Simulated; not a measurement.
# Ag2Fe2Se4, PBE: a self-consistent calculation at fixed positions

Program: an electronic-structure code (development build), plane waves with its own PAW datasets. The cell is a known structure type with other elements put in, at an estimated volume. It was generated, and needn't be a real material.

## Input

Lengths are in Å, energies in eV and positions fractional. Keys for the starting density, mixing and convergence are left out.

```yaml
crystal:
  lattice:
    - [0.0, 5.735475, 0.0]
    - [5.735475, 0.0, 0.0]
    - [2.867738, 2.867738, -5.636965]
  atoms:
    - { symbol: Ag, position: [0.0, 0.0, 0.0] }
    - { symbol: Ag, position: [0.75, 0.25, 0.5] }
    - { symbol: Fe, position: [0.5, 0.5, 0.0] }
    - { symbol: Fe, position: [0.25, 0.75, 0.5] }
    - { symbol: Se, position: [0.375, 0.395, 0.75] }
    - { symbol: Se, position: [0.605, 0.125, 0.25] }
    - { symbol: Se, position: [0.875, 0.855, 0.75] }
    - { symbol: Se, position: [0.145, 0.625, 0.25] }
kpoints:
  mp_grid: { grid: [4, 4, 3], shift: [0.5, 0.5, 0.0] }
magnetization:
  spin_polarized: false
scf:
  occupations: { method: fermi_dirac, width: 0.054 }
  lower_state_search: "off"
hamiltonian:
  pseudopotentials: { kind: paw }
  xc: pbe
basis:
  ecutwfc: 420
```

## Result

- Free energy: -46017.6406 eV per cell, -5752.2051 eV per atom (its zero depends on the PAW datasets)
- Energy extrapolated to zero smearing: -46017.5916 eV per cell
- Valence electrons: 134
- k-points at the start of the run: 16
- Spin: not polarised

Electrons near each atom are the smooth valence density's integral over a sphere (radii in Å: Ag 1.40, Fe 1.40, Se 1.40). The spheres may overlap, only waves up to 11 Å⁻¹ are summed, and the values aren't ionic charges.

| Atom | Electrons |
|---|---|
| Ag 1 | 18.17 |
| Ag 2 | 18.17 |
| Fe 3 | 15.56 |
| Fe 4 | 15.56 |
| Se 5 | 15.10 |
| Se 6 | 15.10 |
| Se 7 | 15.10 |
| Se 8 | 15.10 |

Long-wave Fourier components of the smooth valence density, as the integral over the cell of the density times exp(-iG·r), in electrons:

| h k l | d, Å | Re | Im |
|---|---|---|---|
| 0 1 0 | 5.112 | -0.20 | 0.21 |
| 0 1 1 | 5.112 | -0.20 | -0.20 |
| 1 0 0 | 5.112 | -0.21 | -0.20 |
| 1 0 1 | 5.112 | -0.20 | 0.20 |
| 1 -1 1 | 3.292 | 50.7 | 45.5 |
| 1 1 0 | 3.292 | 50.7 | 45.5 |
| 1 1 2 | 3.292 | 50.7 | -45.5 |
| 1 -1 -1 | 3.292 | 50.7 | -45.5 |
| 0 1 -1 | 3.143 | 3.34 | 3.34 |
| 0 1 2 | 3.143 | 3.34 | -3.34 |
| 1 0 2 | 3.143 | 3.34 | 3.34 |
| 1 0 -1 | 3.143 | 3.34 | -3.34 |
| 0 2 1 | 2.868 | 5.18 | 0.00 |
| 2 0 1 | 2.868 | 5.18 | 0.00 |

This state isn't known to be the ground state. Spin polarisation was switched off, and a magnetic state may lie much lower.
